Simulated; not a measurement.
# La3NAl, PBE: a self-consistent calculation at fixed positions

Program: an electronic-structure code (development build), plane waves with its own PAW datasets. The cell is a known structure type with other elements put in, at an estimated volume, with no exact symmetry. It was generated, and needn't be a real material.

## Input

Lengths are in Å, energies in eV and positions fractional. Keys for the starting density, mixing and convergence are left out.

```yaml
crystal:
  lattice:
    - [4.95701681, 0.0263242, -0.04484118]
    - [0.0263242, 5.05439866, -0.02787507]
    - [-0.04484118, -0.02787507, 4.89749924]
  atoms:
    - { symbol: La, position: [0.511382, 0.486483, 0.000304] }
    - { symbol: La, position: [0.994841, 0.50086, 0.491463] }
    - { symbol: La, position: [0.492712, 0.009349, 0.498519] }
    - { symbol: "N", position: [0.497935, 0.509867, 0.508276] }
    - { symbol: Al, position: [0.016418, 0.993527, 0.003474] }
kpoints:
  mp_grid: { grid: [4, 4, 4], shift: [0.0, 0.5, 0.0] }
magnetization:
  spin_polarized: false
scf:
  occupations: { method: fermi_dirac }
  lower_state_search: "off"
hamiltonian:
  pseudopotentials: { kind: paw }
  xc: pbe
basis:
  ecutwfc: 420
```

## Result

- Free energy: -19675.3389 eV per cell, -3935.0678 eV per atom (its zero depends on the PAW datasets)
- Energy extrapolated to zero smearing: -19675.2931 eV per cell
- Valence electrons: 41
- k-points at the start of the run: 32
- Spin: not polarised

Electrons near each atom are the smooth valence density's integral over a sphere (radii in Å: La 1.40, N 1.02, Al 1.40). The spheres may overlap, only waves up to 11 Å⁻¹ are summed, and the values aren't ionic charges.

| Atom | Electrons |
|---|---|
| La 1 | 8.37 |
| La 2 | 8.35 |
| La 3 | 8.33 |
| N 4 | 4.90 |
| Al 5 | 1.90 |

Long-wave Fourier components of the smooth valence density, as its integral over the cell times exp(-iG·r), in electrons:

| h k l | d, Å | Re | Im |
|---|---|---|---|
| 0 1 0 | 5.054 | -10.1 | -0.67 |
| 1 0 0 | 4.956 | -9.97 | 0.18 |
| 0 0 1 | 4.897 | -9.90 | -0.28 |
| 1 1 0 | 3.557 | -0.28 | -0.26 |
| 0 1 -1 | 3.536 | -0.26 | -0.37 |
| 1 -1 0 | 3.520 | -0.31 | -1.35 |
| 1 0 -1 | 3.515 | -0.28 | 0.82 |
| 0 1 1 | 3.498 | -0.27 | -0.35 |
| 1 0 1 | 3.452 | -0.24 | -0.07 |
| 1 1 -1 | 2.907 | 8.29 | -0.16 |
| 1 -1 -1 | 2.865 | 7.97 | -0.74 |
| 1 -1 1 | 2.851 | 7.82 | 0.04 |
| 1 1 1 | 2.850 | 7.89 | 0.62 |
| 0 2 0 | 2.527 | 11.6 | -0.23 |

This state isn't known to be the ground state.
